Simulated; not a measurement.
# WMn2S4, PBE: a self-consistent calculation at fixed positions

Program: an electronic-structure code (development build), plane waves with its own PAW datasets. The cell is a known structure type with other elements put in, at an estimated volume. It was generated, and needn't be a real material.

## Input

Lengths are in Å, energies in eV and positions fractional. Keys for the starting density, mixing and convergence are left out.

```yaml
crystal:
  lattice:
    - [0.0, 5.50961882, 0.0]
    - [5.50961882, 0.0, 0.0]
    - [2.75480941, 2.75480941, -5.09476909]
  atoms:
    - { symbol: W, position: [0.0, 0.0, 0.0], spin: 1, spin_axis: [1.0, 0.0, 0.0] }
    - { symbol: Mn, position: [0.0, 0.5, 0.0], spin: 4.5, spin_axis: [-0.5, 0.86602, 0.0] }
    - { symbol: Mn, position: [0.5, 0.0, 0.0], spin: 4.5, spin_axis: [-0.49999, -0.86603, 0.0] }
    - { symbol: S, position: [0.357, 0.357, 0.7622] }
    - { symbol: S, position: [0.643, 0.1192, 0.2378] }
    - { symbol: S, position: [0.8808, 0.8808, 0.7622] }
    - { symbol: S, position: [0.1192, 0.643, 0.2378] }
kpoints:
  mp_grid: { grid: [4, 4, 4], shift: [0.0, 0.0, 0.5] }
magnetization:
  noncollinear: true
  spin_orbit: false
scf:
  occupations: { method: fermi_dirac, width: 0.0803 }
hamiltonian:
  pseudopotentials: { kind: paw }
  xc: pbe
basis:
  ecutwfc: 420
```

## Result

- Free energy: -21793.8908 eV per cell, -3113.4130 eV per atom (its zero depends on the PAW datasets)
- Energy extrapolated to zero smearing: -21793.8578 eV per cell
- Valence electrons: 68
- k-points at the start of the run: 17
- Spin: spinor wavefunctions
- Total spin moment of the cell: about (-1.6, 0.0, 0.0) μB

Electrons near each atom are the smooth valence density's integral over a sphere (radii in Å: W 1.40, Mn 1.40, S 1.32). The spheres may overlap, only waves up to 11 Å⁻¹ are summed, and the values aren't ionic charges. The spin moments are the program's own, under a smooth weight round each atom that overlaps its neighbours', so an atom can show some of a neighbour's spin and they needn't add up to the total.

| Atom | Electrons | Spin moment (x, y, z), μB |
|---|---|---|
| W 1 | 13.10 | 0.03, 0.00, 0.00 |
| Mn 2 | 14.73 | -0.69, 2.75, 0.00 |
| Mn 3 | 14.73 | -0.69, -2.76, 0.00 |
| S 4 | 5.60 | -0.02, 0.00, 0.00 |
| S 5 | 5.60 | -0.02, 0.00, 0.00 |
| S 6 | 5.60 | -0.02, 0.00, 0.00 |
| S 7 | 5.60 | -0.02, 0.00, 0.00 |

Long-wave Fourier components of the smooth valence density, as its integral over the cell times exp(-iG·r), in electrons:

| h k l | d, Å | Re | Im |
|---|---|---|---|
| 0 0 1 | 5.095 | 38.2 | 0.00 |
| 0 1 0 | 4.846 | 11.6 | 0.00 |
| 0 1 1 | 4.846 | 11.6 | 0.00 |
| 1 0 0 | 4.846 | 11.6 | 0.00 |
| 1 0 1 | 4.846 | 11.6 | 0.00 |
| 1 1 1 | 3.896 | -14.2 | 0.00 |
| 1 -1 0 | 3.896 | -14.2 | 0.00 |
| 1 1 0 | 3.095 | -13.5 | 11.0 |
| 1 1 2 | 3.095 | -13.5 | -11.0 |
| 1 -1 1 | 3.095 | -13.5 | 11.0 |
| 1 -1 -1 | 3.095 | -13.5 | -11.0 |
| 0 1 2 | 2.891 | 6.55 | 0.00 |
| 0 1 -1 | 2.891 | 6.55 | 0.00 |
| 1 0 2 | 2.891 | 6.55 | 0.00 |

This state isn't known to be the ground state.
